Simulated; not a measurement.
# Se4In2Zn, PBE: a self-consistent calculation at fixed positions

Program: an electronic-structure code (development build), plane waves with its own PAW datasets. The cell is a slab in vacuum. It was generated, and needn't be a real material.

## Input

Lengths are in Å, energies in eV and positions fractional. Keys for the starting density, mixing and convergence are left out.

```yaml
crystal:
  lattice:
    - [7.063384, 0.0, 0.0]
    - [2.576019, 5.116858, 0.0]
    - [0.0, 0.0, 12.954263]
  atoms:
    - { symbol: Se, position: [0.991729, 0.221364, 0.255269] }
    - { symbol: Se, position: [0.402525, 0.505598, 0.128297] }
    - { symbol: Se, position: [0.80221, 0.877485, 0.045303] }
    - { symbol: Se, position: [0.631108, 0.961557, 0.364089] }
    - { symbol: In, position: [0.704628, 0.647311, 0.200539] }
    - { symbol: Zn, position: [0.104654, 0.932157, 0.100062] }
    - { symbol: In, position: [0.333371, 0.343983, 0.301024] }
kpoints:
  mp_grid: { grid: [3, 4, 1], shift: [0.0, 0.0, 0.0] }
magnetization:
  spin_polarized: false
scf:
  occupations: { method: fermi_dirac }
  lower_state_search: "off"
hamiltonian:
  pseudopotentials: { kind: paw }
  xc: pbe
basis:
  ecutwfc: 420
```

## Result

- Free energy: -36392.4729 eV per cell, -5198.9247 eV per atom (its zero depends on the PAW datasets)
- Energy extrapolated to zero smearing: -36392.4523 eV per cell
- Valence electrons: 102
- k-points at the start of the run: 7
- Spin: not polarised

Electrons near each atom are the smooth valence density's integral over a sphere (radii in Å: Se 1.40, In 1.40, Zn 1.40). The spheres may overlap, only waves up to 11 Å⁻¹ are summed, and the values aren't ionic charges.

| Atom | Electrons |
|---|---|
| Se 1 | 15.00 |
| Se 2 | 14.97 |
| Se 3 | 14.94 |
| Se 4 | 15.01 |
| In 5 | 11.44 |
| Zn 6 | 11.18 |
| In 7 | 11.44 |

Long-wave Fourier components of the smooth valence density, as the integral over the cell of the density times exp(-iG·r), in electrons:

| h k l | d, Å | Re | Im |
|---|---|---|---|
| 0 0 1 | 12.954 | 24.4 | -73.6 |
| 0 0 2 | 6.477 | -19.6 | -17.2 |
| 1 0 0 | 6.309 | -2.68 | 11.5 |
| 1 0 1 | 5.672 | 13.6 | 4.56 |
| 1 0 -1 | 5.672 | 6.06 | -1.90 |
| 1 1 0 | 5.311 | -3.65 | 13.0 |
| 0 1 0 | 5.117 | 9.58 | 3.80 |
| 1 1 1 | 4.914 | 18.0 | 8.60 |
| 1 1 -1 | 4.914 | 16.5 | 2.46 |
| 0 1 1 | 4.759 | -7.30 | 16.4 |
| 0 1 -1 | 4.759 | 4.12 | 16.0 |
| 1 0 2 | 4.519 | -5.19 | -2.13 |
| 1 0 -2 | 4.519 | 6.46 | 14.7 |
| 0 0 3 | 4.318 | 8.03 | -10.7 |

This state isn't known to be the ground state.
